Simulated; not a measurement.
# Te6Nb3, r2SCAN: a self-consistent calculation at fixed positions

Program: an electronic-structure code (development build), plane waves with its own PAW datasets. The cell is strained, with displaced atoms. It was generated, and needn't be a real material.

## Input

Lengths are in Å, energies in eV and positions fractional. Keys for the starting density, mixing and convergence are left out.

```yaml
crystal:
  lattice:
    - [-0.028822, 3.593178, -0.116556]
    - [3.159331, -2.034941, 6.704239]
    - [6.807919, 0.161627, -6.722279]
  atoms:
    - { symbol: Te, position: [0.299153, 0.603144, 0.38391] }
    - { symbol: Te, position: [0.707799, 0.401442, 0.640667] }
    - { symbol: Te, position: [0.906064, 0.965073, 0.678114] }
    - { symbol: Te, position: [0.012696, 0.011666, 0.283828] }
    - { symbol: Te, position: [0.576963, 0.29627, 0.007186] }
    - { symbol: Te, position: [0.303094, 0.701886, 0.01067] }
    - { symbol: Nb, position: [0.582301, 0.249785, 0.287113] }
    - { symbol: Nb, position: [0.302058, 0.714924, 0.713329] }
    - { symbol: Nb, position: [0.990193, 0.017581, 0.992898] }
kpoints:
  mp_grid: { grid: [5, 3, 2], shift: [0.0, 0.5, 0.5] }
magnetization:
  spin_polarized: false
scf:
  occupations: { method: fermi_dirac, width: 0.0198 }
  lower_state_search: "off"
hamiltonian:
  pseudopotentials: { kind: paw }
  xc: r2scan
basis:
  ecutwfc: 500
```

## Result

- Free energy: -55661.5355 eV per cell, -6184.6151 eV per atom (its zero depends on the PAW datasets)
- Energy extrapolated to zero smearing: -55661.5306 eV per cell
- Valence electrons: 135
- k-points at the start of the run: 15
- Spin: not polarised

Electrons near each atom are the smooth valence density's integral over a sphere (radii in Å: Te 1.40, Nb 1.40). The spheres may overlap, only waves up to 11 Å⁻¹ are summed, and the values aren't ionic charges.

| Atom | Electrons |
|---|---|
| Te 1 | 14.07 |
| Te 2 | 14.15 |
| Te 3 | 14.27 |
| Te 4 | 14.50 |
| Te 5 | 14.29 |
| Te 6 | 14.11 |
| Nb 7 | 11.50 |
| Nb 8 | 11.36 |
| Nb 9 | 11.37 |

Long-wave Fourier components of the smooth valence density, as its integral over the cell times exp(-iG·r), in electrons:

| h k l | d, Å | Re | Im |
|---|---|---|---|
| 0 0 1 | 9.028 | 5.98 | -0.69 |
| 0 1 0 | 6.930 | 5.57 | 0.80 |
| 0 1 -1 | 6.659 | 23.0 | 0.68 |
| 0 1 1 | 4.787 | -2.23 | -6.83 |
| 0 1 -2 | 4.526 | -10.7 | 2.17 |
| 0 0 2 | 4.514 | -2.96 | -6.30 |
| 0 2 -1 | 3.664 | -0.13 | -2.89 |
| 1 -1 0 | 3.522 | -0.16 | -1.74 |
| 0 2 0 | 3.465 | 1.52 | -2.61 |
| 1 0 0 | 3.426 | -1.02 | -3.02 |
| 1 -1 1 | 3.394 | -1.79 | -8.47 |
| 0 2 -2 | 3.330 | -33.8 | -1.81 |
| 0 1 2 | 3.316 | -14.5 | -1.11 |
| 1 0 -1 | 3.279 | 5.28 | -7.57 |

This state isn't known to be the ground state.
